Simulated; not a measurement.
# Hf2Pd, a composed functional: a self-consistent calculation at fixed positions

Program: an electronic-structure code (development build), plane waves with its own PAW datasets. The cell is a known structure type with other elements put in, at an estimated volume. It was generated, and needn't be a real material.

## Input

Lengths are in Å, energies in eV and positions fractional. Keys for the starting density, mixing and convergence are left out.

```yaml
crystal:
  lattice:
    - [0.0, 3.12119273, 0.0]
    - [3.12119273, 0.0, 0.0]
    - [1.56059686, 1.56059686, -5.60581138]
  atoms:
    - { symbol: Hf, position: [0.34, 0.34, 0.32] }
    - { symbol: Hf, position: [0.66, 0.66, 0.68] }
    - { symbol: Pd, position: [0.0, 0.0, 0.0] }
kpoints:
  mp_grid: { grid: [6, 6, 3], shift: [0.0, 0.0, 0.5] }
magnetization:
  spin_polarized: false
scf:
  occupations: { method: cold, width: 0.2377 }
  lower_state_search: "off"
hamiltonian:
  pseudopotentials: { kind: paw }
  xc: { exchange: { pbe: 0.36, rpbe: 0.64 }, correlation: pbe }
basis:
  ecutwfc: 420
```

## Result

- Free energy: -38437.6666 eV per cell, -12812.5555 eV per atom (its zero depends on the PAW datasets)
- Energy extrapolated to zero smearing: -38437.6640 eV per cell
- Valence electrons: 70
- k-points at the start of the run: 34
- Spin: not polarised

Electrons near each atom are the smooth valence density's integral over a sphere (radii in Å: Hf 1.40, Pd 1.40). The spheres may overlap, only waves up to 11 Å⁻¹ are summed, and the values aren't ionic charges.

| Atom | Electrons |
|---|---|
| Hf 1 | 24.13 |
| Hf 2 | 24.13 |
| Pd 3 | 17.49 |

Long-wave Fourier components of the smooth valence density, as its integral over the cell times exp(-iG·r), in electrons:

| h k l | d, Å | Re | Im |
|---|---|---|---|
| 0 0 1 | 5.606 | -3.73 | 0.00 |
| 0 1 0 | 3.007 | -6.96 | 0.00 |
| 0 1 1 | 3.007 | -6.96 | 0.00 |
| 1 0 0 | 3.007 | -6.96 | 0.00 |
| 1 0 1 | 3.007 | -6.96 | 0.00 |
| 0 0 2 | 2.803 | -10.0 | 0.00 |
| 0 1 2 | 2.396 | 38.3 | 0.00 |
| 1 0 2 | 2.396 | 38.3 | 0.00 |
| 0 1 -1 | 2.396 | 38.3 | 0.00 |
| 1 0 -1 | 2.396 | 38.3 | 0.00 |
| 1 1 1 | 2.207 | 35.4 | 0.00 |
| 1 -1 0 | 2.207 | 35.4 | 0.00 |
| 1 1 0 | 2.054 | -2.93 | 0.00 |
| 1 1 2 | 2.054 | -2.93 | 0.00 |

This state isn't known to be the ground state.
